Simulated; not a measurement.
# I6S2Pt, a composed functional: a self-consistent calculation at fixed positions

Program: an electronic-structure code (development build), plane waves with its own PAW datasets. The cell is a known structure type with other elements put in, then strained and with its atoms displaced. It was generated, and needn't be a real material.

## Input

Lengths are in Å, energies in eV and positions fractional. Keys for the starting density, mixing and convergence are left out.

```yaml
crystal:
  lattice:
    - [4.840034, -0.049655, -0.044723]
    - [-0.675671, 7.632665, 0.084465]
    - [-1.341583, -2.251242, 8.958706]
  atoms:
    - { symbol: I, position: [0.219374, 0.176306, 0.431165] }
    - { symbol: I, position: [0.718183, 0.806384, 0.528218] }
    - { symbol: S, position: [0.343681, 0.234818, 0.195023] }
    - { symbol: S, position: [0.675942, 0.794133, 0.762935] }
    - { symbol: I, position: [0.323334, 0.168459, 0.820108] }
    - { symbol: I, position: [0.719324, 0.849386, 0.133001] }
    - { symbol: Pt, position: [0.041652, 0.029861, 0.007822] }
    - { symbol: I, position: [0.012469, 0.484322, 0.205518] }
    - { symbol: I, position: [0.879056, 0.518741, 0.788765] }
kpoints:
  mp_grid: { grid: [3, 2, 1], shift: [0, 0, 0] }
magnetization:
  spin_polarized: false
scf:
  occupations: { method: fermi_dirac }
hamiltonian:
  pseudopotentials: { kind: paw }
  xc: { preset: r2scan0, exx: 0.251 }
basis:
  ecutwfc: 500
```

## Result

The hybrid ran on the mesh above. Its free energy and density were then corrected to a 4×3×2 mesh, by adding the change that an r2SCAN run showed between the two meshes.

- Free energy: -59511.9531 eV per cell, -6612.4392 eV per atom (its zero depends on the PAW datasets)
- Valence electrons: 132
- k-points at the start of the run: 4
- Spin: not polarised

Electrons near each atom are the smooth valence density's integral over a sphere (radii in Å: I 1.40, S 1.32, Pt 1.40). The spheres may overlap, only waves up to 11 Å⁻¹ are summed, and the values aren't ionic charges.

| Atom | Electrons |
|---|---|
| I 1 | 15.02 |
| I 2 | 15.15 |
| S 3 | 5.21 |
| S 4 | 5.31 |
| I 5 | 15.06 |
| I 6 | 15.11 |
| Pt 7 | 16.94 |
| I 8 | 14.97 |
| I 9 | 15.03 |

Long-wave Fourier components of the smooth valence density, as its integral over the cell times exp(-iG·r), in electrons:

| h k l | d, Å | Re | Im |
|---|---|---|---|
| 0 0 1 | 8.969 | 14.8 | -1.59 |
| 0 1 0 | 7.411 | 16.2 | -3.19 |
| 0 1 -1 | 6.516 | 6.00 | -1.51 |
| 0 1 1 | 5.148 | 6.26 | -4.71 |
| 1 0 0 | 4.741 | 24.3 | 5.70 |
| 1 0 -1 | 4.535 | 18.8 | 8.85 |
| 0 0 2 | 4.484 | -4.27 | -1.56 |
| 0 1 -2 | 4.313 | 10.0 | 6.76 |
| 1 -1 0 | 4.266 | 37.6 | -6.39 |
| 1 0 1 | 3.916 | 10.4 | -8.08 |
| 1 -1 -1 | 3.887 | -23.1 | -5.20 |
| 1 1 -1 | 3.850 | 3.07 | 0.75 |
| 1 -1 1 | 3.818 | 16.5 | -4.44 |
| 1 1 0 | 3.768 | -59.7 | -13.0 |

This state isn't known to be the ground state.
